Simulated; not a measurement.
# S2Sn, PBEsol: a self-consistent calculation at fixed positions

Program: an electronic-structure code (development build), plane waves with its own PAW datasets. The cell matches entry 7038075 of the Crystallography Open Database, at 1.025 times its volume per atom.

## Input

Lengths are in Å, energies in eV and positions fractional. Keys for the starting density, mixing and convergence are left out.

```yaml
crystal:
  lattice:
    - [3.56330038, 0.0, 0.0]
    - [-1.78165019, 3.08590504, 0.0]
    - [0.0, 0.0, 5.10958502]
  atoms:
    - { symbol: S, position: [0.3333, 0.6667, 0.7161] }
    - { symbol: S, position: [0.6667, 0.3333, 0.2839] }
    - { symbol: Sn, position: [0.0, 0.0, 0.0] }
kpoints:
  mp_grid: { grid: [6, 6, 4], shift: [0.0, 0.0, 0.0] }
magnetization:
  spin_polarized: false
scf:
  occupations: { method: fermi_dirac, width: 0.0295 }
hamiltonian:
  pseudopotentials: { kind: paw }
  xc: pbesol
basis:
  ecutwfc: 420
```

## Result

- Free energy: -7720.5118 eV per cell, -2573.5039 eV per atom (its zero depends on the PAW datasets)
- Energy extrapolated to zero smearing: -7720.5118 eV per cell
- Valence electrons: 26
- k-points at the start of the run: 47
- Spin: not polarised

Electrons near each atom are the smooth valence density's integral over a sphere (radii in Å: S 1.32, Sn 1.40). The spheres may overlap, only waves up to 11 Å⁻¹ are summed, and the values aren't ionic charges.

| Atom | Electrons |
|---|---|
| S 1 | 5.39 |
| S 2 | 5.39 |
| Sn 3 | 12.43 |

Long-wave Fourier components of the smooth valence density, as its integral over the cell times exp(-iG·r), in electrons:

| h k l | d, Å | Re | Im |
|---|---|---|---|
| 0 0 1 | 5.110 | 9.26 | 0.00 |
| 1 -1 0 | 3.086 | 5.53 | 0.00 |
| 0 1 0 | 3.086 | 5.53 | 0.00 |
| 1 0 0 | 3.086 | 5.53 | 0.00 |
| 1 -1 1 | 2.642 | 4.12 | 0.00 |
| 1 -1 -1 | 2.642 | 11.1 | 0.00 |
| 0 1 1 | 2.642 | 4.12 | 0.00 |
| 0 1 -1 | 2.642 | 11.1 | 0.00 |
| 1 0 1 | 2.642 | 11.1 | 0.00 |
| 1 0 -1 | 2.642 | 4.12 | 0.00 |
| 0 0 2 | 2.555 | 3.54 | 0.00 |
| 1 -1 2 | 1.968 | 6.24 | 0.00 |
| 1 -1 -2 | 1.968 | 5.39 | 0.00 |
| 0 1 2 | 1.968 | 6.24 | 0.00 |

This state isn't known to be the ground state.
